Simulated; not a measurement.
# Zn12Co4, r2SCAN: a self-consistent calculation at fixed positions

Program: an electronic-structure code (development build), plane waves with its own PAW datasets. The cell is a known structure type with other elements put in, at an estimated volume. It was generated, and needn't be a real material.

## Input

Lengths are in Å, energies in eV and positions fractional. Keys for the starting density, mixing and convergence are left out.

```yaml
crystal:
  lattice:
    - [0.0, 5.179753, 0.0]
    - [7.720939, -2.589877, 0.0]
    - [0.0, 0.0, -5.1881]
  atoms:
    - { symbol: Zn, position: [0.5, 0.5, 0.75] }
    - { symbol: Zn, position: [0.0, 0.5, 0.25] }
    - { symbol: Zn, position: [0.5, 0.5, 0.25] }
    - { symbol: Zn, position: [0.0, 0.5, 0.75] }
    - { symbol: Co, position: [0.364, 0.728, 0.0] }
    - { symbol: Co, position: [0.136, 0.272, 0.5] }
    - { symbol: Co, position: [0.636, 0.272, 0.0] }
    - { symbol: Co, position: [0.864, 0.728, 0.5] }
    - { symbol: Zn, position: [0.166, 0.332, 0.0] }
    - { symbol: Zn, position: [0.334, 0.668, 0.5] }
    - { symbol: Zn, position: [0.834, 0.668, 0.0] }
    - { symbol: Zn, position: [0.666, 0.332, 0.5] }
    - { symbol: Zn, position: [0.19, 0.0, 0.69] }
    - { symbol: Zn, position: [0.31, 0.0, 0.19] }
    - { symbol: Zn, position: [0.81, 0.0, 0.31] }
    - { symbol: Zn, position: [0.69, 0.0, 0.81] }
kpoints:
  mp_grid: { grid: [4, 3, 4], shift: [0.5, 0.5, 0.0] }
magnetization:
  spin_polarized: false
scf:
  occupations: { method: fermi_dirac }
  lower_state_search: "off"
hamiltonian:
  pseudopotentials: { kind: paw }
  xc: r2scan
basis:
  ecutwfc: 500
```

## Result

- Free energy: -60427.9437 eV per cell, -3776.7465 eV per atom (its zero depends on the PAW datasets)
- Energy extrapolated to zero smearing: -60427.8235 eV per cell
- Valence electrons: 212
- k-points at the start of the run: 18
- Spin: not polarised

Electrons near each atom are the smooth valence density's integral over a sphere (radii in Å: Zn 1.40, Co 1.39). The spheres may overlap, only waves up to 11 Å⁻¹ are summed, and the values aren't ionic charges.

| Atom | Electrons |
|---|---|
| Zn 1 | 12.30 |
| Zn 2 | 12.30 |
| Zn 3 | 12.30 |
| Zn 4 | 12.30 |
| Co 5 | 16.77 |
| Co 6 | 16.77 |
| Co 7 | 16.77 |
| Co 8 | 16.77 |
| Zn 9 | 11.92 |
| Zn 10 | 11.92 |
| Zn 11 | 11.92 |
| Zn 12 | 11.92 |
| Zn 13 | 11.32 |
| Zn 14 | 11.32 |
| Zn 15 | 11.32 |
| Zn 16 | 11.32 |

Long-wave Fourier components of the smooth valence density, as its integral over the cell times exp(-iG·r), in electrons:

| h k l | d, Å | Re | Im |
|---|---|---|---|
| 0 1 0 | 7.721 | -31.2 | 0.00 |
| 0 2 0 | 3.861 | 2.23 | 0.00 |
| 1 0 1 | 3.567 | -22.5 | 0.00 |
| 1 0 -1 | 3.567 | -22.5 | 0.00 |
| 1 -1 1 | 3.567 | -22.5 | 0.00 |
| 1 -1 -1 | 3.567 | -22.5 | 0.00 |
| 1 1 1 | 2.986 | 4.02 | 0.00 |
| 1 1 -1 | 2.986 | 4.02 | 0.00 |
| 1 -2 1 | 2.986 | 4.02 | 0.00 |
| 1 -2 -1 | 2.986 | 4.02 | 0.00 |
| 0 0 2 | 2.594 | 23.8 | 0.00 |
| 2 -1 0 | 2.590 | 23.8 | 0.00 |
| 0 3 0 | 2.574 | 49.6 | 0.00 |
| 0 1 2 | 2.459 | -12.9 | 0.00 |

This state isn't known to be the ground state.
